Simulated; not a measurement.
# Si4Tm4Cu4, PBE +U: a self-consistent calculation at fixed positions

Program: an electronic-structure code (development build), plane waves with its own PAW datasets. The cell matches entry 1542220 of the Crystallography Open Database, at 1.032 times its volume per atom.

## Input

Lengths are in Å, energies in eV and positions fractional. Keys for the starting density, mixing and convergence are left out.

```yaml
crystal:
  lattice:
    - [2.08885112, 3.61799726, 0.0]
    - [-2.08885112, 3.61799726, 7.24781821]
    - [4.17770224, 0.0, 7.24781821]
  atoms:
    - { symbol: Si, position: [0.125, 0.5417, 0.2083] }
    - { symbol: Si, position: [0.625, 0.0417, 0.7083] }
    - { symbol: Si, position: [0.37495, 0.95835, 0.29165] }
    - { symbol: Si, position: [0.87495, 0.45835, 0.79165] }
    - { symbol: Tm, position: [0.0, 0.0, 0.0], spin: 2.0 }
    - { symbol: Tm, position: [0.5, 0.5, 0.5], spin: -2.0 }
    - { symbol: Tm, position: [0.25, 0.75, 0.75], spin: 2.0 }
    - { symbol: Tm, position: [0.75, 0.25, 0.25], spin: -2.0 }
    - { symbol: Cu, position: [0.375, 0.2917, 0.9583], spin: 1.0 }
    - { symbol: Cu, position: [0.875, 0.7917, 0.4583], spin: -1.0 }
    - { symbol: Cu, position: [0.12495, 0.20835, 0.54165], spin: 1.0 }
    - { symbol: Cu, position: [0.62495, 0.70835, 0.04165], spin: -1.0 }
kpoints:
  mp_grid: { grid: [5, 3, 3], shift: [0.0, 0.5, 0.5] }
magnetization:
  spin_polarized: true
scf:
  occupations: { method: fermi_dirac }
hamiltonian:
  pseudopotentials: { kind: paw }
  xc: pbe
  hubbard:
    projectors: atomic
    sites:
      - { species: Cu, l: d, u_eff: 1.4 }
      - { species: Tm, l: f, u_eff: 4.91 }
basis:
  ecutwfc: 420
```

## Result

- Free energy: -80693.3318 eV per cell, -6724.4443 eV per atom (its zero depends on the PAW datasets)
- Energy extrapolated to zero smearing: -80693.1330 eV per cell
- Valence electrons: 184
- k-points at the start of the run: 23
- Spin: collinear
- Total spin moment of the cell: about 0.0 μB

Electrons near each atom are the smooth valence density's integral over a sphere (radii in Å: Si 1.40, Tm 1.40, Cu 1.40). The spheres may overlap, only waves up to 11 Å⁻¹ are summed, and the values aren't ionic charges. The spin moments are the program's own, from other spheres that don't overlap.

| Atom | Electrons | Spin moment, μB |
|---|---|---|
| Si 1 | 3.51 | 0.00 |
| Si 2 | 3.51 | 0.00 |
| Si 3 | 3.51 | 0.00 |
| Si 4 | 3.51 | 0.00 |
| Tm 5 | 20.90 | 1.57 |
| Tm 6 | 20.90 | -1.57 |
| Tm 7 | 20.90 | 1.57 |
| Tm 8 | 20.90 | -1.57 |
| Cu 9 | 18.84 | 0.00 |
| Cu 10 | 18.84 | 0.00 |
| Cu 11 | 18.84 | 0.00 |
| Cu 12 | 18.84 | 0.00 |

Long-wave Fourier components of the smooth valence density, as its integral over the cell times exp(-iG·r), in electrons:

| h k l | d, Å | Re | Im |
|---|---|---|---|
| 0 2 2 | 3.624 | -0.40 | 0.00 |
| 1 1 0 | 3.618 | 34.3 | 0.00 |
| 0 1 -1 | 3.618 | 34.3 | 0.01 |
| 1 0 1 | 3.618 | 34.3 | -0.01 |
| 1 2 1 | 3.237 | 47.5 | 0.00 |
| 1 0 -1 | 3.237 | -47.5 | 0.00 |
| 0 2 0 | 3.237 | -47.5 | 0.01 |
| 1 1 2 | 3.237 | -47.5 | -0.01 |
| 0 0 2 | 3.237 | 47.5 | 0.01 |
| 1 -1 0 | 3.237 | 47.5 | 0.02 |
| 1 3 2 | 2.560 | 84.7 | 0.00 |
| 1 -1 -2 | 2.560 | 84.8 | 0.00 |
| 1 2 3 | 2.560 | 84.8 | 0.01 |
| 0 1 3 | 2.560 | 84.8 | 0.01 |

This state isn't known to be the ground state. An open f shell has many self-consistent states, and a run often ends in a higher one.
